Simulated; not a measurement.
# Rh3, a composed functional: a self-consistent calculation at fixed positions

Program: an electronic-structure code (development build), plane waves with its own PAW datasets. The cell is a crystal's, with a point defect. It was generated, and needn't be a real material.

## Input

Lengths are in Å, energies in eV and positions fractional. Keys for the starting density, mixing and convergence are left out.

```yaml
crystal:
  lattice:
    - [3.894923, -0.005401, -0.113979]
    - [-0.005401, 3.949276, 0.061418]
    - [-0.113979, 0.061418, 3.820459]
  atoms:
    - { symbol: Rh, position: [0.001104, 0.465025, 0.468487] }
    - { symbol: Rh, position: [0.512874, 0.979881, 0.505774] }
    - { symbol: Rh, position: [0.453746, 0.490357, 0.955155] }
kpoints:
  mp_grid: { grid: [3, 3, 3], shift: [0, 0, 0] }
magnetization:
  spin_polarized: false
scf:
  occupations: { method: fermi_dirac }
hamiltonian:
  pseudopotentials: { kind: paw }
  xc:
    exchange: hjs_pbesol
    correlation: pbesol
    exx: { coeff: 0.296, omega: 0.195 }
basis:
  ecutwfc: 420
```

## Result

The hybrid ran on the mesh above. Its free energy and density were then corrected to a 5×5×5 mesh, by adding the change that a PBEsol run showed between the two meshes.

- Free energy: -19081.1920 eV per cell, -6360.3973 eV per atom (its zero depends on the PAW datasets)
- Valence electrons: 51
- k-points at the start of the run: 14
- Spin: not polarised

Electrons near each atom are the smooth valence density's integral over a sphere (radii in Å: Rh 1.40). The spheres may overlap, only waves up to 11 Å⁻¹ are summed, and the values aren't ionic charges.

| Atom | Electrons |
|---|---|
| Rh 1 | 16.07 |
| Rh 2 | 16.03 |
| Rh 3 | 16.10 |

Long-wave Fourier components of the smooth valence density, as its integral over the cell times exp(-iG·r), in electrons:

| h k l | d, Å | Re | Im |
|---|---|---|---|
| 0 1 0 | 3.948 | -12.5 | -1.95 |
| 1 0 0 | 3.890 | -12.1 | -2.73 |
| 0 0 1 | 3.814 | -12.8 | 1.51 |
| 1 0 -1 | 2.807 | -9.77 | 1.53 |
| 0 1 1 | 2.787 | -10.1 | -0.20 |
| 1 -1 0 | 2.773 | -9.66 | 6.58 |
| 1 1 0 | 2.769 | -10.2 | 0.90 |
| 0 1 -1 | 2.701 | -9.24 | 0.81 |
| 1 0 1 | 2.646 | -7.81 | -8.08 |
| 1 -1 -1 | 2.314 | 23.6 | -5.14 |
| 1 1 -1 | 2.262 | 23.7 | 1.35 |
| 1 1 1 | 2.220 | 21.1 | 7.75 |
| 1 -1 1 | 2.177 | 21.5 | 1.65 |
| 0 2 0 | 1.974 | 18.7 | 5.20 |

This state isn't known to be the ground state.
